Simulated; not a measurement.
# TiSi2, PBE with spin-orbit coupling: a self-consistent calculation at fixed positions

Program: an electronic-structure code (development build), plane waves with its own PAW datasets. The cell is a known structure type with other elements put in, at an estimated volume. It was generated, and needn't be a real material.

## Input

Lengths are in Å, energies in eV and positions fractional. Keys for the starting density, mixing and convergence are left out.

```yaml
crystal:
  lattice:
    - [1.78865736, 3.09804015, 0.0]
    - [-1.78865736, 3.09804015, 0.0]
    - [0.0, 0.0, 3.64688662]
  atoms:
    - { symbol: Ti, position: [0.0, 0.0, 0.0], spin: 1, spin_axis: [0.0, 0.0, 1.0] }
    - { symbol: Si, position: [0.33333, 0.33333, 0.5] }
    - { symbol: Si, position: [0.66667, 0.66666, 0.5] }
kpoints:
  mp_grid: { grid: [6, 6, 5], shift: [0.0, 0.0, 0.0] }
magnetization:
  noncollinear: true
  spin_orbit: true
scf:
  occupations: { method: gaussian, width: 0.0253 }
hamiltonian:
  pseudopotentials: { kind: paw_fr }
  xc: pbe
basis:
  ecutwfc: 420
```

## Result

- Free energy: -3770.2876 eV per cell, -1256.7625 eV per atom (its zero depends on the PAW datasets)
- Energy extrapolated to zero smearing: -3770.2871 eV per cell
- Valence electrons: 20
- k-points at the start of the run: 21
- Spin: spinor wavefunctions
- Total spin moment of the cell: about (0.0, 0.0, 0.2) μB

Electrons near each atom are the smooth valence density's integral over a sphere (radii in Å: Ti 1.40, Si 1.40). The spheres may overlap, only waves up to 11 Å⁻¹ are summed, and the values aren't ionic charges. The spin moments are the program's own, under a smooth weight round each atom that overlaps its neighbours', so an atom can show some of a neighbour's spin and they needn't add up to the total.

| Atom | Electrons | Spin moment (x, y, z), μB |
|---|---|---|
| Ti 1 | 11.03 | 0.00, 0.00, 0.11 |
| Si 2 | 4.47 | 0.00, 0.00, 0.01 |
| Si 3 | 4.47 | 0.00, 0.00, 0.01 |

Long-wave Fourier components of the smooth valence density, as its integral over the cell times exp(-iG·r), in electrons:

| h k l | d, Å | Re | Im |
|---|---|---|---|
| 0 0 1 | 3.647 | 4.88 | 0.00 |
| 1 1 0 | 3.098 | 6.27 | 0.00 |
| 0 1 0 | 3.098 | 6.27 | 0.00 |
| 1 0 0 | 3.098 | 6.27 | 0.00 |
| 0 1 1 | 2.361 | 6.28 | 0.00 |
| 0 1 -1 | 2.361 | 6.28 | 0.00 |
| 1 0 1 | 2.361 | 6.28 | 0.00 |
| 1 0 -1 | 2.361 | 6.28 | 0.00 |
| 1 1 1 | 2.361 | 6.28 | 0.00 |
| 1 1 -1 | 2.361 | 6.28 | 0.00 |
| 0 0 2 | 1.823 | 4.15 | 0.00 |
| 1 2 0 | 1.789 | 3.82 | 0.00 |
| 2 1 0 | 1.789 | 3.82 | 0.00 |
| 1 -1 0 | 1.789 | 3.82 | 0.00 |

This state isn't known to be the ground state.
